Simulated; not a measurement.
# Si4Eu2, PBE: a self-consistent calculation at fixed positions

Program: an electronic-structure code (development build), plane waves with its own PAW datasets. The cell matches entry 1524978 of the Crystallography Open Database, at 1.040 times its volume per atom.

## Input

Lengths are in Å, energies in eV and positions fractional. Keys for the starting density, mixing and convergence are left out.

```yaml
crystal:
  lattice:
    - [2.05266392, 3.55531319, 0.0]
    - [6.15799175, -3.55531319, 0.0]
    - [0.0, 0.0, 4.54098701]
  atoms:
    - { symbol: Si, position: [0.0, 0.3333, 0.5] }
    - { symbol: Si, position: [0.5, 0.8333, 0.5] }
    - { symbol: Si, position: [0.49995, 0.16665, 0.5] }
    - { symbol: Si, position: [0.99995, 0.66665, 0.5] }
    - { symbol: Eu, position: [0.0, 0.0, 0.0], spin: 7.0 }
    - { symbol: Eu, position: [0.5, 0.5, 0.0], spin: -7.0 }
kpoints:
  mp_grid: { grid: [5, 3, 4], shift: [0.0, 0.0, 0.0] }
magnetization:
  spin_polarized: true
scf:
  occupations: { method: tetrahedron }
hamiltonian:
  pseudopotentials: { kind: paw }
  xc: pbe
basis:
  ecutwfc: 420
```

## Result

- Free energy: -20079.1622 eV per cell, -3346.5270 eV per atom (its zero depends on the PAW datasets)
- Valence electrons: 50
- k-points at the start of the run: 24
- Spin: collinear
- Total spin moment of the cell: about 0.0 μB

Electrons near each atom are the smooth valence density's integral over a sphere (radii in Å: Si 1.40, Eu 1.40). The spheres may overlap, only waves up to 11 Å⁻¹ are summed, and the values aren't ionic charges. The spin moments are the program's own, from other spheres that don't overlap.

| Atom | Electrons | Spin moment, μB |
|---|---|---|
| Si 1 | 3.47 | 0.01 |
| Si 2 | 3.47 | -0.01 |
| Si 3 | 3.47 | -0.01 |
| Si 4 | 3.47 | 0.01 |
| Eu 5 | 14.79 | 6.72 |
| Eu 6 | 14.79 | -6.72 |

Long-wave Fourier components of the smooth valence density, as its integral over the cell times exp(-iG·r), in electrons:

| h k l | d, Å | Re | Im |
|---|---|---|---|
| 0 0 1 | 4.541 | 16.5 | 0.00 |
| 1 1 0 | 3.555 | 18.9 | 0.00 |
| 0 2 0 | 3.555 | 18.8 | 0.00 |
| 1 -1 0 | 3.555 | 18.9 | 0.00 |
| 1 1 1 | 2.799 | 19.9 | 0.00 |
| 1 1 -1 | 2.799 | 19.9 | 0.00 |
| 0 2 1 | 2.799 | 19.9 | 0.00 |
| 0 2 -1 | 2.799 | 19.9 | 0.00 |
| 1 -1 1 | 2.799 | 19.9 | 0.00 |
| 1 -1 -1 | 2.799 | 19.9 | 0.00 |
| 0 0 2 | 2.271 | 15.3 | 0.00 |
| 1 3 0 | 2.053 | 12.7 | 0.00 |
| 2 0 0 | 2.053 | 12.7 | 0.00 |
| 1 -3 0 | 2.053 | 12.7 | 0.00 |

This state isn't known to be the ground state.
